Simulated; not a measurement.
# Nd2Zn2Cl4Lu4, r2SCAN: a self-consistent calculation at fixed positions

Program: an electronic-structure code (development build), plane waves with its own PAW datasets. The cell is a stack of two films. It was generated, and needn't be a real material.

## Input

Lengths are in Å, energies in eV and positions fractional. Keys for the starting density, mixing and convergence are left out.

```yaml
crystal:
  lattice:
    - [3.731219, -0.004751, 0.008728]
    - [0.004751, -3.637361, -0.001537]
    - [0.053662, 0.009452, 22.420168]
  atoms:
    - { symbol: Nd, position: [0.393377, 0.604064, 0.043304] }
    - { symbol: Nd, position: [0.388545, 0.618755, 0.203508] }
    - { symbol: Zn, position: [0.901961, 0.111843, 0.124112] }
    - { symbol: Zn, position: [0.900304, 0.120789, 0.291696] }
    - { symbol: Cl, position: [0.531915, 0.006263, 0.468573] }
    - { symbol: Cl, position: [0.556972, 0.025238, 0.631033] }
    - { symbol: Cl, position: [0.524246, 0.980864, 0.796748] }
    - { symbol: Cl, position: [0.530383, 0.966441, 0.95773] }
    - { symbol: Lu, position: [0.040827, 0.46931, 0.38959] }
    - { symbol: Lu, position: [0.043562, 0.492448, 0.552683] }
    - { symbol: Lu, position: [0.05806, 0.488792, 0.714942] }
    - { symbol: Lu, position: [0.031816, 0.480303, 0.87636] }
kpoints:
  mp_grid: { grid: [5, 5, 1], shift: [0.0, 0.5, 0.5] }
magnetization:
  spin_polarized: false
scf:
  occupations: { method: fermi_dirac }
  lower_state_search: standard
hamiltonian:
  pseudopotentials: { kind: paw }
  xc: r2scan
basis:
  ecutwfc: 500
```

## Result

- Free energy: -84651.1357 eV per cell, -7054.2613 eV per atom (its zero depends on the PAW datasets)
- Energy extrapolated to zero smearing: -84650.6606 eV per cell
- Valence electrons: 180
- k-points at the start of the run: 13
- Spin: not polarised

Electrons near each atom are the smooth valence density's integral over a sphere (radii in Å: Nd 1.40, Zn 1.40, Cl 1.28, Lu 1.40). The spheres may overlap, only waves up to 11 Å⁻¹ are summed, and the values aren't ionic charges.

| Atom | Electrons |
|---|---|
| Nd 1 | 11.68 |
| Nd 2 | 11.51 |
| Zn 3 | 11.27 |
| Zn 4 | 11.21 |
| Cl 5 | 6.20 |
| Cl 6 | 6.20 |
| Cl 7 | 6.20 |
| Cl 8 | 6.37 |
| Lu 9 | 22.78 |
| Lu 10 | 22.78 |
| Lu 11 | 22.77 |
| Lu 12 | 22.76 |

Long-wave Fourier components of the smooth valence density, as its integral over the cell times exp(-iG·r), in electrons:

| h k l | d, Å | Re | Im |
|---|---|---|---|
| 0 0 1 | 22.420 | -10.4 | 9.10 |
| 0 0 2 | 11.210 | -1.89 | 5.84 |
| 0 0 3 | 7.473 | -4.62 | -2.66 |
| 0 0 4 | 5.605 | -15.9 | -0.49 |
| 0 0 5 | 4.484 | -11.6 | 13.5 |
| 0 0 6 | 3.737 | -19.1 | -51.8 |
| 1 0 0 | 3.731 | 59.0 | -16.1 |
| 1 0 1 | 3.683 | -16.1 | 14.6 |
| 1 0 -1 | 3.678 | -33.8 | -9.57 |
| 0 1 0 | 3.637 | -56.2 | -9.75 |
| 0 1 -1 | 3.591 | 19.8 | 30.0 |
| 0 1 1 | 3.590 | 13.1 | -15.0 |
| 1 0 2 | 3.545 | -8.20 | 15.5 |
| 1 0 -2 | 3.535 | -8.46 | -20.8 |

This state isn't known to be the ground state.
